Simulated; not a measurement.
# Lu3SiGa2Br3, r2SCAN: a self-consistent calculation at fixed positions

Program: an electronic-structure code (development build), plane waves with its own PAW datasets. The cell is a known structure type with other elements put in, at an estimated volume. It was generated, and needn't be a real material.

## Input

Lengths are in Å, energies in eV and positions fractional. Keys for the starting density, mixing and convergence are left out.

```yaml
crystal:
  lattice:
    - [3.762439, 6.516733, 0.0]
    - [-3.762439, 6.516733, 0.0]
    - [0.0, 0.0, 4.592178]
  atoms:
    - { symbol: Lu, position: [0.566, 0.434, 0.5] }
    - { symbol: Lu, position: [0.434, 0.0, 0.5] }
    - { symbol: Lu, position: [0.0, 0.566, 0.5] }
    - { symbol: Si, position: [0.0, 0.0, 0.5] }
    - { symbol: Ga, position: [0.3333, 0.3334, 0.0] }
    - { symbol: Ga, position: [0.6667, 0.6666, 0.0] }
    - { symbol: Br, position: [0.249, 0.751, 0.0] }
    - { symbol: Br, position: [0.751, 0.0, 0.0] }
    - { symbol: Br, position: [0.0, 0.249, 0.0] }
kpoints:
  mp_grid: { grid: [3, 3, 4], shift: [0.0, 0.0, 0.0] }
magnetization:
  spin_polarized: false
scf:
  occupations: { method: fermi_dirac }
  lower_state_search: "off"
hamiltonian:
  pseudopotentials: { kind: paw }
  xc: r2scan
basis:
  ecutwfc: 500
```

## Result

- Free energy: -60829.4858 eV per cell, -6758.8318 eV per atom (its zero depends on the PAW datasets)
- Energy extrapolated to zero smearing: -60829.3669 eV per cell
- Valence electrons: 126
- k-points at the start of the run: 12
- Spin: not polarised

Electrons near each atom are the smooth valence density's integral over a sphere (radii in Å: Lu 1.40, Si 1.40, Ga 1.40, Br 1.40). The spheres may overlap, only waves up to 11 Å⁻¹ are summed, and the values aren't ionic charges.

| Atom | Electrons |
|---|---|
| Lu 1 | 22.68 |
| Lu 2 | 22.68 |
| Lu 3 | 22.68 |
| Si 4 | 2.95 |
| Ga 5 | 11.94 |
| Ga 6 | 11.94 |
| Br 7 | 6.09 |
| Br 8 | 6.09 |
| Br 9 | 6.09 |

Long-wave Fourier components of the smooth valence density, as its integral over the cell times exp(-iG·r), in electrons:

| h k l | d, Å | Re | Im |
|---|---|---|---|
| 0 1 0 | 6.517 | -21.7 | 0.00 |
| 1 1 0 | 6.517 | -21.7 | 0.00 |
| 1 0 0 | 6.517 | -21.7 | 0.00 |
| 0 0 1 | 4.592 | -28.2 | 0.00 |
| 1 2 0 | 3.762 | -3.81 | -21.7 |
| 1 -1 0 | 3.762 | -3.81 | -21.7 |
| 2 1 0 | 3.762 | -3.81 | 21.7 |
| 0 1 1 | 3.754 | 7.95 | 0.00 |
| 0 1 -1 | 3.754 | 7.95 | 0.00 |
| 1 1 1 | 3.754 | 7.97 | 0.00 |
| 1 1 -1 | 3.754 | 7.97 | 0.00 |
| 1 0 1 | 3.754 | 7.97 | 0.00 |
| 1 0 -1 | 3.754 | 7.97 | 0.00 |
| 0 2 0 | 3.258 | 30.3 | 0.00 |

This state isn't known to be the ground state.
